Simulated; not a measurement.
# Mg2Lu4S8, PBE: a self-consistent calculation at fixed positions

Program: an electronic-structure code (development build), plane waves with its own PAW datasets. The cell is disordered. It was generated, and needn't be a real material.

## Input

Lengths are in Å, energies in eV and positions fractional. Keys for the starting density, mixing and convergence are left out.

```yaml
crystal:
  lattice:
    - [8.137783, 0.766634, 0.078915]
    - [0.502122, 6.54746, -0.642199]
    - [-0.347618, -1.60335, 7.053049]
  atoms:
    - { symbol: Mg, position: [0.803533, 0.405037, 0.612018] }
    - { symbol: Mg, position: [0.117855, 0.606655, 0.708742] }
    - { symbol: Lu, position: [0.580545, 0.78623, 0.966708] }
    - { symbol: Lu, position: [0.206496, 0.878247, 0.381381] }
    - { symbol: Lu, position: [0.812849, 0.362035, 0.141067] }
    - { symbol: Lu, position: [0.491207, 0.231363, 0.76361] }
    - { symbol: S, position: [0.163551, 0.331276, 0.326971] }
    - { symbol: S, position: [0.005466, 0.1013, 0.761397] }
    - { symbol: S, position: [0.215483, 0.016062, 0.011658] }
    - { symbol: S, position: [0.946197, 0.872333, 0.043255] }
    - { symbol: S, position: [0.467852, 0.257347, 0.229045] }
    - { symbol: S, position: [0.606423, 0.808305, 0.419129] }
    - { symbol: S, position: [0.456382, 0.571199, 0.546669] }
    - { symbol: S, position: [0.190999, 0.460032, 0.034873] }
kpoints:
  mp_grid: { grid: [3, 3, 3], shift: [0.5, 0.0, 0.5] }
magnetization:
  spin_polarized: false
scf:
  occupations: { method: fermi_dirac }
  lower_state_search: "off"
hamiltonian:
  pseudopotentials: { kind: paw }
  xc: pbe
basis:
  ecutwfc: 420
```

## Result

- Free energy: -69996.6579 eV per cell, -4999.7613 eV per atom (its zero depends on the PAW datasets)
- Energy extrapolated to zero smearing: -69996.5057 eV per cell
- Valence electrons: 168
- k-points at the start of the run: 14
- Spin: not polarised

Electrons near each atom are the smooth valence density's integral over a sphere (radii in Å: Mg 1.40, Lu 1.40, S 1.32). The spheres may overlap, only waves up to 11 Å⁻¹ are summed, and the values aren't ionic charges.

| Atom | Electrons |
|---|---|
| Mg 1 | 8.76 |
| Mg 2 | 8.71 |
| Lu 3 | 22.60 |
| Lu 4 | 22.53 |
| Lu 5 | 22.55 |
| Lu 6 | 22.60 |
| S 7 | 5.18 |
| S 8 | 5.15 |
| S 9 | 5.14 |
| S 10 | 5.15 |
| S 11 | 5.11 |
| S 12 | 5.11 |
| S 13 | 5.18 |
| S 14 | 5.16 |

Long-wave Fourier components of the smooth valence density, as its integral over the cell times exp(-iG·r), in electrons:

| h k l | d, Å | Re | Im |
|---|---|---|---|
| 1 0 0 | 8.058 | -16.7 | -0.82 |
| 0 0 1 | 6.865 | 17.1 | 0.57 |
| 0 1 0 | 6.177 | -2.85 | -5.09 |
| 0 1 -1 | 5.534 | -10.1 | 0.36 |
| 1 1 0 | 5.324 | 9.75 | -22.8 |
| 1 0 -1 | 5.242 | -7.60 | 47.8 |
| 1 0 1 | 5.210 | -12.8 | 4.54 |
| 1 1 -1 | 4.909 | 12.7 | 7.59 |
| 1 -1 0 | 4.567 | -24.0 | -22.1 |
| 1 -1 1 | 4.279 | 6.74 | 29.4 |
| 2 0 0 | 4.029 | 0.33 | -19.3 |
| 0 1 1 | 4.010 | 6.99 | -6.60 |
| 1 1 1 | 3.740 | -51.2 | -21.6 |
| 2 1 0 | 3.648 | 48.6 | -21.3 |

This state isn't known to be the ground state.
